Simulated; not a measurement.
# Cs2Fe4S6, r2SCAN with spin-orbit coupling: a self-consistent calculation at fixed positions

Program: an electronic-structure code (development build), plane waves with its own PAW datasets. The cell is a known structure type with other elements put in, then strained and with its atoms displaced. It was generated, and needn't be a real material.

## Input

Lengths are in Å, energies in eV and positions fractional. Keys for the starting density, mixing and convergence are left out.

```yaml
crystal:
  lattice:
    - [4.602242, 5.664618, -0.012028]
    - [4.374566, -5.486368, -0.058872]
    - [0.042668, -0.022071, -5.14732]
  atoms:
    - { symbol: Cs, position: [0.683276, 0.314505, 0.742354] }
    - { symbol: Cs, position: [0.312549, 0.67956, 0.256403] }
    - { symbol: Fe, position: [0.848331, 0.845275, 0.995374] }
    - { symbol: Fe, position: [0.159004, 0.156744, 0.497188] }
    - { symbol: Fe, position: [0.145203, 0.151105, 0.00276] }
    - { symbol: Fe, position: [0.845081, 0.849004, 0.511771] }
    - { symbol: S, position: [0.589205, 0.831762, 0.743215] }
    - { symbol: S, position: [0.406315, 0.167191, 0.249902] }
    - { symbol: S, position: [0.824795, 0.575418, 0.255171] }
    - { symbol: S, position: [0.169599, 0.408123, 0.747667] }
    - { symbol: S, position: [0.113857, 0.884718, 0.750147] }
    - { symbol: S, position: [0.889495, 0.124172, 0.246467] }
kpoints:
  mp_grid: { grid: [3, 3, 4], shift: [0.0, 0.0, 0.5] }
magnetization:
  noncollinear: true
  spin_orbit: true
scf:
  occupations: { method: fermi_dirac }
hamiltonian:
  pseudopotentials: { kind: paw_fr }
  xc: r2scan
basis:
  ecutwfc: 500
```

## Result

- Free energy: -34723.2750 eV per cell, -2893.6063 eV per atom (its zero depends on the PAW datasets)
- Energy extrapolated to zero smearing: -34723.1108 eV per cell
- Valence electrons: 118
- k-points at the start of the run: 18
- Spin: spinor wavefunctions, with every site's spin moment under 0.01 μB

Electrons near each atom are the smooth valence density's integral over a sphere (radii in Å: Cs 1.40, Fe 1.40, S 1.32). The spheres may overlap, only waves up to 11 Å⁻¹ are summed, and the values aren't ionic charges.

| Atom | Electrons |
|---|---|
| Cs 1 | 6.73 |
| Cs 2 | 6.73 |
| Fe 3 | 15.96 |
| Fe 4 | 16.13 |
| Fe 5 | 16.15 |
| Fe 6 | 15.99 |
| S 7 | 5.36 |
| S 8 | 5.36 |
| S 9 | 5.30 |
| S 10 | 5.41 |
| S 11 | 5.53 |
| S 12 | 5.49 |

Long-wave Fourier components of the smooth valence density, as the integral over the cell of the density times exp(-iG·r), in electrons:

| h k l | d, Å | Re | Im |
|---|---|---|---|
| 1 0 0 | 7.130 | 32.5 | -0.03 |
| 0 1 0 | 6.854 | 31.6 | -0.87 |
| 1 -1 0 | 5.572 | 50.7 | 0.45 |
| 0 0 1 | 5.147 | -0.79 | 0.94 |
| 1 1 0 | 4.485 | -14.4 | -0.57 |
| 1 0 1 | 4.188 | -1.39 | 0.80 |
| 1 0 -1 | 4.159 | 4.32 | -0.01 |
| 0 1 1 | 4.152 | -0.26 | 1.31 |
| 0 1 -1 | 4.080 | 1.24 | -0.76 |
| 1 -1 -1 | 3.798 | 1.16 | -1.03 |
| 1 -1 1 | 3.764 | -0.59 | 1.24 |
| 2 0 0 | 3.565 | -22.4 | -0.29 |
| 2 -1 0 | 3.482 | 34.1 | 0.17 |
| 0 2 0 | 3.427 | -21.7 | 0.20 |

A later search on this cell and these settings reached a lower state, so the state above isn't the ground state.
